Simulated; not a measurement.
# Zn2Te2Ca, r2SCAN: a self-consistent calculation at fixed positions

Program: an electronic-structure code (development build), plane waves with its own PAW datasets. The cell is a known structure type with other elements put in, then strained and with its atoms displaced. It was generated, and needn't be a real material.

## Input

Lengths are in Å, energies in eV and positions fractional. Keys for the starting density, mixing and convergence are left out.

```yaml
crystal:
  lattice:
    - [2.168087, 3.7407, 0.010352]
    - [-2.1498, 3.730142, -0.014104]
    - [0.041402, -0.003668, 7.448655]
  atoms:
    - { symbol: Zn, position: [0.335503, 0.335409, 0.626505] }
    - { symbol: Zn, position: [0.666696, 0.669834, 0.364279] }
    - { symbol: Te, position: [0.332522, 0.340198, 0.255555] }
    - { symbol: Te, position: [0.683078, 0.641184, 0.73667] }
    - { symbol: Ca, position: [0.989254, 0.011102, 0.99842] }
kpoints:
  mp_grid: { grid: [5, 5, 3], shift: [0.5, 0.0, 0.0] }
magnetization:
  spin_polarized: false
scf:
  occupations: { method: gaussian, width: 0.0268 }
  lower_state_search: "off"
hamiltonian:
  pseudopotentials: { kind: paw }
  xc: r2scan
basis:
  ecutwfc: 500
```

## Result

- Free energy: -22464.0797 eV per cell, -4492.8159 eV per atom (its zero depends on the PAW datasets)
- Energy extrapolated to zero smearing: -22464.0793 eV per cell
- Valence electrons: 66
- k-points at the start of the run: 38
- Spin: not polarised

Electrons near each atom are the smooth valence density's integral over a sphere (radii in Å: Zn 1.40, Te 1.40, Ca 1.40). The spheres may overlap, only waves up to 11 Å⁻¹ are summed, and the values aren't ionic charges.

| Atom | Electrons |
|---|---|
| Zn 1 | 11.35 |
| Zn 2 | 11.34 |
| Te 3 | 14.32 |
| Te 4 | 14.31 |
| Ca 5 | 8.49 |

Long-wave Fourier components of the smooth valence density, as its integral over the cell times exp(-iG·r), in electrons:

| h k l | d, Å | Re | Im |
|---|---|---|---|
| 0 0 1 | 7.448 | -8.11 | -0.40 |
| 1 0 0 | 3.746 | -13.0 | 1.01 |
| 1 1 0 | 3.735 | -12.9 | 0.10 |
| 0 1 0 | 3.730 | -15.8 | -1.08 |
| 0 0 2 | 3.724 | -16.9 | -1.03 |
| 1 0 1 | 3.359 | 5.75 | 1.30 |
| 0 1 -1 | 3.349 | 18.1 | 0.35 |
| 1 1 -1 | 3.340 | 5.75 | -0.72 |
| 1 1 1 | 3.338 | 19.5 | 0.65 |
| 1 0 -1 | 3.334 | 19.6 | -0.84 |
| 0 1 1 | 3.322 | 7.55 | -1.47 |
| 1 0 2 | 2.653 | 1.31 | -0.23 |
| 0 1 -2 | 2.649 | 27.2 | -1.42 |
| 1 1 -2 | 2.639 | 1.32 | 0.58 |

This state isn't known to be the ground state.
